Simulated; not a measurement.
# Ca2Ir2Si6, a composed functional: a self-consistent calculation at fixed positions

Program: an electronic-structure code (development build), plane waves with its own PAW datasets. The cell is a known structure type with other elements put in, at an estimated volume. It was generated, and needn't be a real material.

## Input

Lengths are in Å, energies in eV and positions fractional. Keys for the starting density, mixing and convergence are left out.

```yaml
crystal:
  lattice:
    - [3.44562763, 0.0, 0.0]
    - [1.72281332, -5.42886076, 0.0]
    - [0.0, 0.0, -8.01848021]
  atoms:
    - { symbol: Ca, position: [0.25049, 0.49902, 0.01] }
    - { symbol: Ca, position: [0.74951, 0.50098, 0.51] }
    - { symbol: Ir, position: [0.00141, 0.99718, 0.7618] }
    - { symbol: Ir, position: [0.99859, 0.00282, 0.2618] }
    - { symbol: Si, position: [0.92506, 0.14988, 0.0083] }
    - { symbol: Si, position: [0.07494, 0.85012, 0.5083] }
    - { symbol: Si, position: [0.62985, 0.7403, 0.809] }
    - { symbol: Si, position: [0.37015, 0.2597, 0.309] }
    - { symbol: Si, position: [0.62443, 0.75114, 0.2085] }
    - { symbol: Si, position: [0.37557, 0.24886, 0.7085] }
kpoints:
  mp_grid: { grid: [6, 4, 3], shift: [0.0, 0.5, 0.0] }
magnetization:
  spin_polarized: false
scf:
  occupations: { method: gaussian, width: 0.1255 }
  lower_state_search: "off"
hamiltonian:
  pseudopotentials: { kind: paw }
  xc: { exchange: r2scan, correlation: pbe }
basis:
  ecutwfc: 500
```

## Result

- Free energy: -31364.2710 eV per cell, -3136.4271 eV per atom (its zero depends on the PAW datasets)
- Energy extrapolated to zero smearing: -31364.2409 eV per cell
- Valence electrons: 78
- k-points at the start of the run: 24
- Spin: not polarised

Electrons near each atom are the smooth valence density's integral over a sphere (radii in Å: Ca 1.40, Ir 1.40, Si 1.40). The spheres may overlap, only waves up to 11 Å⁻¹ are summed, and the values aren't ionic charges.

| Atom | Electrons |
|---|---|
| Ca 1 | 9.03 |
| Ca 2 | 9.03 |
| Ir 3 | 17.18 |
| Ir 4 | 17.18 |
| Si 5 | 4.21 |
| Si 6 | 4.21 |
| Si 7 | 3.93 |
| Si 8 | 3.93 |
| Si 9 | 3.93 |
| Si 10 | 3.93 |

Long-wave Fourier components of the smooth valence density, as its integral over the cell times exp(-iG·r), in electrons:

| h k l | d, Å | Re | Im |
|---|---|---|---|
| 0 1 0 | 5.429 | 15.2 | 0.00 |
| 0 1 1 | 4.495 | -0.50 | -0.80 |
| 0 1 -1 | 4.495 | 0.50 | -0.80 |
| 0 0 2 | 4.009 | -13.3 | 2.25 |
| 1 0 0 | 3.284 | 20.5 | 0.00 |
| 1 1 0 | 3.284 | 20.5 | 0.00 |
| 0 1 2 | 3.225 | -31.5 | 4.42 |
| 0 1 -2 | 3.225 | -31.5 | -4.42 |
| 1 0 1 | 3.039 | -0.48 | -9.26 |
| 1 0 -1 | 3.039 | 0.48 | -9.26 |
| 1 1 1 | 3.039 | 0.48 | 9.25 |
| 1 1 -1 | 3.039 | -0.48 | 9.25 |
| 0 2 0 | 2.714 | 24.9 | 0.00 |
| 0 2 1 | 2.571 | -0.47 | -1.08 |

This state isn't known to be the ground state.
